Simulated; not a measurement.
# Bi4S4Br4, PBE: a self-consistent calculation at fixed positions

Program: an electronic-structure code (development build), plane waves with its own PAW datasets. The cell is a crystal's, with a point defect. It was generated, and needn't be a real material.

## Input

Lengths are in Å, energies in eV and positions fractional. Keys for the starting density, mixing and convergence are left out.

```yaml
crystal:
  lattice:
    - [8.21307, 0.009685, -0.029308]
    - [0.01162, 9.855725, -0.009048]
    - [-0.014342, -0.003691, 4.043435]
  atoms:
    - { symbol: Bi, position: [0.127624, 0.150487, 0.242732] }
    - { symbol: Bi, position: [0.864962, 0.884944, 0.746073] }
    - { symbol: Bi, position: [0.644089, 0.342351, 0.212266] }
    - { symbol: S, position: [0.365096, 0.642485, 0.757583] }
    - { symbol: Br, position: [0.470662, 0.798322, 0.167407] }
    - { symbol: Br, position: [0.508817, 0.18318, 0.758055] }
    - { symbol: Br, position: [0.987043, 0.672015, 0.272952] }
    - { symbol: Br, position: [0.046441, 0.313116, 0.7456] }
    - { symbol: Bi, position: [0.822702, 0.042871, 0.331362] }
    - { symbol: S, position: [0.17319, 0.951075, 0.786341] }
    - { symbol: S, position: [0.31024, 0.425497, 0.2604] }
    - { symbol: S, position: [0.665809, 0.553115, 0.796082] }
kpoints:
  mp_grid: { grid: [3, 2, 5], shift: [0.5, 0.5, 0.5] }
magnetization:
  spin_polarized: true
scf:
  occupations: { method: fermi_dirac }
hamiltonian:
  pseudopotentials: { kind: paw }
  xc: pbe
total_charge: 1
basis:
  ecutwfc: 420
```

## Result

- Free energy: -64328.8318 eV per cell, -5360.7360 eV per atom (its zero depends on the PAW datasets)
- Energy extrapolated to zero smearing: -64328.7482 eV per cell
- Valence electrons: 111
- k-points at the start of the run: 15
- Spin: collinear, with every site's spin moment under 0.01 μB

Electrons near each atom are the smooth valence density's integral over a sphere (radii in Å: Bi 1.40, S 1.32, Br 1.40). The spheres may overlap, only waves up to 11 Å⁻¹ are summed, and the values aren't ionic charges.

| Atom | Electrons |
|---|---|
| Bi 1 | 12.80 |
| Bi 2 | 13.08 |
| Bi 3 | 12.62 |
| S 4 | 4.77 |
| Br 5 | 5.91 |
| Br 6 | 6.08 |
| Br 7 | 5.93 |
| Br 8 | 6.12 |
| Bi 9 | 13.28 |
| S 10 | 5.16 |
| S 11 | 4.92 |
| S 12 | 4.98 |

Long-wave Fourier components of the smooth valence density, as its integral over the cell times exp(-iG·r), in electrons:

| h k l | d, Å | Re | Im |
|---|---|---|---|
| 0 1 0 | 9.856 | 15.0 | -12.0 |
| 1 0 0 | 8.213 | 10.1 | 11.9 |
| 1 1 0 | 6.317 | 18.1 | 7.22 |
| 1 -1 0 | 6.302 | 22.6 | 4.10 |
| 0 2 0 | 4.928 | -1.82 | 2.61 |
| 1 2 0 | 4.230 | -5.36 | 2.93 |
| 1 -2 0 | 4.221 | 17.0 | 12.2 |
| 2 0 0 | 4.106 | -1.40 | -2.69 |
| 0 0 1 | 4.043 | 1.05 | -11.0 |
| 2 1 0 | 3.794 | -27.7 | 13.6 |
| 2 -1 0 | 3.787 | 20.1 | 7.89 |
| 0 1 -1 | 3.743 | 11.6 | 0.32 |
| 0 1 1 | 3.738 | -21.0 | 1.55 |
| 1 0 -1 | 3.638 | -6.94 | -2.99 |

This state isn't known to be the ground state.
